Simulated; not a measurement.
# Pt2Sn4, r2SCAN: a self-consistent calculation at fixed positions

Program: an electronic-structure code (development build), plane waves with its own PAW datasets. The cell is a known structure type with other elements put in, at an estimated volume. It was generated, and needn't be a real material.

## Input

Lengths are in Å, energies in eV and positions fractional. Keys for the starting density, mixing and convergence are left out.

```yaml
crystal:
  lattice:
    - [0.0, 5.220877, 0.0]
    - [0.0, -2.610438, 4.817195]
    - [4.539079, 2.610438, 0.0]
  atoms:
    - { symbol: Pt, position: [0.0, 0.0, 0.0] }
    - { symbol: Pt, position: [0.25, 0.5, 0.5] }
    - { symbol: Sn, position: [0.67, 0.0, 0.66] }
    - { symbol: Sn, position: [0.33, 0.0, 0.34] }
    - { symbol: Sn, position: [0.58, 0.5, 0.84] }
    - { symbol: Sn, position: [0.92, 0.5, 0.16] }
kpoints:
  mp_grid: { grid: [5, 4, 4], shift: [0.5, 0.0, 0.0] }
magnetization:
  spin_polarized: false
scf:
  occupations: { method: fermi_dirac }
  lower_state_search: "off"
hamiltonian:
  pseudopotentials: { kind: paw }
  xc: r2scan
basis:
  ecutwfc: 500
```

## Result

- Free energy: -49226.7675 eV per cell, -8204.4612 eV per atom (its zero depends on the PAW datasets)
- Energy extrapolated to zero smearing: -49226.7128 eV per cell
- Valence electrons: 92
- k-points at the start of the run: 42
- Spin: not polarised

Electrons near each atom are the smooth valence density's integral over a sphere (radii in Å: Pt 1.40, Sn 1.40). The spheres may overlap, only waves up to 11 Å⁻¹ are summed, and the values aren't ionic charges.

| Atom | Electrons |
|---|---|
| Pt 1 | 17.06 |
| Pt 2 | 17.06 |
| Sn 3 | 12.38 |
| Sn 4 | 12.38 |
| Sn 5 | 12.38 |
| Sn 6 | 12.38 |

Long-wave Fourier components of the smooth valence density, as its integral over the cell times exp(-iG·r), in electrons:

| h k l | d, Å | Re | Im |
|---|---|---|---|
| 1 0 1 | 4.096 | 3.88 | 3.88 |
| 1 -1 0 | 4.096 | 3.88 | 3.88 |
| 1 -1 1 | 4.096 | 3.88 | -3.88 |
| 1 0 0 | 4.096 | 3.88 | -3.88 |
| 0 1 1 | 3.304 | 4.91 | 0.00 |
| 0 1 -1 | 3.304 | 4.91 | 0.00 |
| 1 1 0 | 2.619 | 2.57 | 2.57 |
| 1 1 1 | 2.619 | 2.58 | -2.58 |
| 1 -2 0 | 2.619 | 2.57 | -2.57 |
| 1 -2 1 | 2.619 | 2.57 | 2.57 |
| 1 -1 -1 | 2.526 | 22.9 | -22.9 |
| 1 0 2 | 2.526 | 22.9 | -22.9 |
| 1 0 -1 | 2.526 | 22.9 | 22.9 |
| 1 -1 2 | 2.526 | 22.9 | 22.9 |

This state isn't known to be the ground state.
